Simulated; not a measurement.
# SPtO4, LDA: a self-consistent calculation at fixed positions

Program: an electronic-structure code (development build), plane waves with its own PAW datasets. The cell is a known structure type with other elements put in, then strained and with its atoms displaced. It was generated, and needn't be a real material.

## Input

Lengths are in Å, energies in eV and positions fractional. Keys for the starting density, mixing and convergence are left out.

```yaml
crystal:
  lattice:
    - [0.004258, 4.753368, -0.004637]
    - [4.761792, 0.004258, -0.000314]
    - [2.383266, 2.382376, -3.669232]
  atoms:
    - { symbol: S, position: [0.008999, 0.996501, 0.014054] }
    - { symbol: Pt, position: [0.725069, 0.241798, 0.52888] }
    - { symbol: O, position: [0.355432, 0.991246, 0.762604] }
    - { symbol: O, position: [0.007248, 0.099092, 0.244702] }
    - { symbol: O, position: [0.895288, 0.249342, 0.748008] }
    - { symbol: O, position: [0.760414, 0.634888, 0.249104] }
kpoints:
  mp_grid: { grid: [5, 5, 5], shift: [0.5, 0.5, 0.5] }
magnetization:
  spin_polarized: false
scf:
  occupations: { method: methfessel_paxton, width: 0.0104 }
  lower_state_search: "off"
hamiltonian:
  pseudopotentials: { kind: paw }
  xc: lda
basis:
  ecutwfc: 420
```

## Result

- Free energy: -15318.7151 eV per cell, -2553.1192 eV per atom (its zero depends on the PAW datasets)
- Energy extrapolated to zero smearing: -15318.7151 eV per cell
- Valence electrons: 48
- k-points at the start of the run: 63
- Spin: not polarised

Electrons near each atom are the smooth valence density's integral over a sphere (radii in Å: S 1.32, Pt 1.40, O 0.95). The spheres may overlap, only waves up to 11 Å⁻¹ are summed, and the values aren't ionic charges.

| Atom | Electrons |
|---|---|
| S 1 | 9.16 |
| Pt 2 | 20.02 |
| O 3 | 6.31 |
| O 4 | 6.11 |
| O 5 | 6.10 |
| O 6 | 6.15 |

Long-wave Fourier components of the smooth valence density, as its integral over the cell times exp(-iG·r), in electrons:

| h k l | d, Å | Re | Im |
|---|---|---|---|
| 0 1 1 | 3.994 | 11.2 | 17.0 |
| 0 1 0 | 3.994 | 9.85 | -17.0 |
| 1 0 1 | 3.992 | 8.58 | -18.4 |
| 1 0 0 | 3.985 | 7.56 | 16.7 |
| 0 0 1 | 3.667 | -8.64 | 2.04 |
| 1 1 1 | 3.367 | -7.49 | -0.74 |
| 1 -1 0 | 3.361 | -7.58 | -2.07 |
| 1 1 2 | 2.482 | 10.3 | 8.58 |
| 1 -1 1 | 2.479 | 9.58 | -12.0 |
| 1 1 0 | 2.478 | 10.4 | -9.08 |
| 1 -1 -1 | 2.476 | 10.6 | 13.0 |
| 0 2 1 | 2.381 | 2.58 | -1.61 |
| 2 0 1 | 2.377 | 2.82 | 1.14 |
| 1 0 2 | 2.176 | -1.07 | 3.74 |

This state isn't known to be the ground state.
